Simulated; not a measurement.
# Hg2P2O8Li2, a composed functional: a self-consistent calculation at fixed positions

Program: an electronic-structure code (development build), plane waves with its own PAW datasets. The cell is strained, with displaced atoms. It was generated, and needn't be a real material.

## Input

Lengths are in Å, energies in eV and positions fractional. Keys for the starting density, mixing and convergence are left out.

```yaml
crystal:
  lattice:
    - [4.421642, 0.01848, -0.009207]
    - [0.01848, 4.467778, 0.022748]
    - [-0.016134, 0.039862, 7.792987]
  atoms:
    - { symbol: Hg, position: [0.493782, 0.000705, 0.160133] }
    - { symbol: Hg, position: [0.005658, 0.497076, 0.838501] }
    - { symbol: P, position: [0.997746, 0.507567, 0.260048] }
    - { symbol: P, position: [0.497831, 0.994169, 0.736977] }
    - { symbol: O, position: [0.181399, 0.314707, 0.136859] }
    - { symbol: O, position: [0.319085, 0.812356, 0.860095] }
    - { symbol: O, position: [0.807962, 0.675636, 0.140992] }
    - { symbol: O, position: [0.696511, 0.190666, 0.862655] }
    - { symbol: O, position: [0.195359, 0.694773, 0.370149] }
    - { symbol: O, position: [0.696279, 0.798272, 0.63002] }
    - { symbol: O, position: [0.804052, 0.305801, 0.369064] }
    - { symbol: O, position: [0.301958, 0.196319, 0.627231] }
    - { symbol: Li, position: [0.50305, 0.502634, 0.496533] }
    - { symbol: Li, position: [0.999674, 0.00181, 0.494429] }
kpoints:
  mp_grid: { grid: [4, 4, 3], shift: [0.0, 0.5, 0.5] }
magnetization:
  spin_polarized: false
scf:
  occupations: { method: fermi_dirac }
  lower_state_search: "off"
hamiltonian:
  pseudopotentials: { kind: paw }
  xc: { exchange: r2scan, correlation: pbe }
basis:
  ecutwfc: 500
```

## Result

- Free energy: -34135.6575 eV per cell, -2438.2612 eV per atom (its zero depends on the PAW datasets)
- Energy extrapolated to zero smearing: -34135.6575 eV per cell
- Valence electrons: 104
- k-points at the start of the run: 24
- Spin: not polarised

Electrons near each atom are the smooth valence density's integral over a sphere (radii in Å: Hg 1.40, P 1.39, O 0.95, Li 1.40). The spheres may overlap, only waves up to 11 Å⁻¹ are summed, and the values aren't ionic charges.

| Atom | Electrons |
|---|---|
| Hg 1 | 18.73 |
| Hg 2 | 18.77 |
| P 3 | 10.85 |
| P 4 | 10.29 |
| O 5 | 6.02 |
| O 6 | 6.05 |
| O 7 | 6.09 |
| O 8 | 5.96 |
| O 9 | 6.03 |
| O 10 | 6.02 |
| O 11 | 6.02 |
| O 12 | 6.01 |
| Li 13 | 4.10 |
| Li 14 | 4.05 |

Long-wave Fourier components of the smooth valence density, as its integral over the cell times exp(-iG·r), in electrons:

| h k l | d, Å | Re | Im |
|---|---|---|---|
| 0 0 1 | 7.793 | 12.5 | -0.17 |
| 0 1 0 | 4.468 | -0.84 | -0.27 |
| 1 0 0 | 4.421 | 0.24 | -0.77 |
| 0 0 2 | 3.896 | -17.9 | 0.05 |
| 0 1 1 | 3.893 | -0.06 | -9.65 |
| 0 1 -1 | 3.859 | -0.12 | 8.70 |
| 1 0 -1 | 3.853 | -0.12 | -9.68 |
| 1 0 1 | 3.839 | 0.08 | 8.95 |
| 1 1 0 | 3.156 | -30.1 | -1.56 |
| 1 -1 0 | 3.130 | -30.1 | 0.34 |
| 0 1 2 | 2.951 | 0.48 | -21.9 |
| 1 0 -2 | 2.929 | -0.13 | -21.6 |
| 1 1 1 | 2.929 | -17.0 | -0.62 |
| 0 1 -2 | 2.922 | 0.29 | 20.8 |

This state isn't known to be the ground state.
